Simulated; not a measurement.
# LaZn, PBE: a self-consistent calculation at fixed positions

Program: an electronic-structure code (development build), plane waves with its own PAW datasets. The cell matches entry 9008827 of the Crystallography Open Database, at 1.032 times its volume per atom.

## Input

Lengths are in Å, energies in eV and positions fractional. Keys for the starting density, mixing and convergence are left out.

```yaml
crystal:
  lattice:
    - [3.789855, 0.0, 0.0]
    - [0.0, 3.789855, 0.0]
    - [0.0, 0.0, 3.789855]
  atoms:
    - { symbol: La, position: [0.0, 0.0, 0.0] }
    - { symbol: Zn, position: [0.5, 0.5, 0.5] }
kpoints:
  mp_grid: { grid: [5, 5, 5], shift: [0.5, 0.5, 0.5] }
magnetization:
  spin_polarized: false
scf:
  occupations: { method: fermi_dirac }
  lower_state_search: "off"
hamiltonian:
  pseudopotentials: { kind: paw }
  xc: pbe
basis:
  ecutwfc: 420
```

## Result

- Free energy: -9569.7690 eV per cell, -4784.8845 eV per atom (its zero depends on the PAW datasets)
- Energy extrapolated to zero smearing: -9569.7217 eV per cell
- Valence electrons: 23
- k-points at the start of the run: 10
- Spin: not polarised

Electrons near each atom are the smooth valence density's integral over a sphere (radii in Å: La 1.40, Zn 1.40). The spheres may overlap, only waves up to 11 Å⁻¹ are summed, and the values aren't ionic charges.

| Atom | Electrons |
|---|---|
| La 1 | 8.24 |
| Zn 2 | 11.16 |

Long-wave Fourier components of the smooth valence density, as its integral over the cell times exp(-iG·r), in electrons:

| h k l | d, Å | Re | Im |
|---|---|---|---|
| 0 0 1 | 3.790 | -3.92 | 0.00 |
| 0 1 0 | 3.790 | -3.92 | 0.00 |
| 1 0 0 | 3.790 | -3.92 | 0.00 |
| 0 1 1 | 2.680 | 11.1 | 0.00 |
| 0 1 -1 | 2.680 | 11.1 | 0.00 |
| 1 0 1 | 2.680 | 11.1 | 0.00 |
| 1 0 -1 | 2.680 | 11.1 | 0.00 |
| 1 1 0 | 2.680 | 11.1 | 0.00 |
| 1 -1 0 | 2.680 | 11.1 | 0.00 |
| 1 1 1 | 2.188 | -4.78 | 0.00 |
| 1 1 -1 | 2.188 | -4.78 | 0.00 |
| 1 -1 1 | 2.188 | -4.78 | 0.00 |
| 1 -1 -1 | 2.188 | -4.78 | 0.00 |
| 0 0 2 | 1.895 | 7.23 | 0.00 |

This state isn't known to be the ground state.
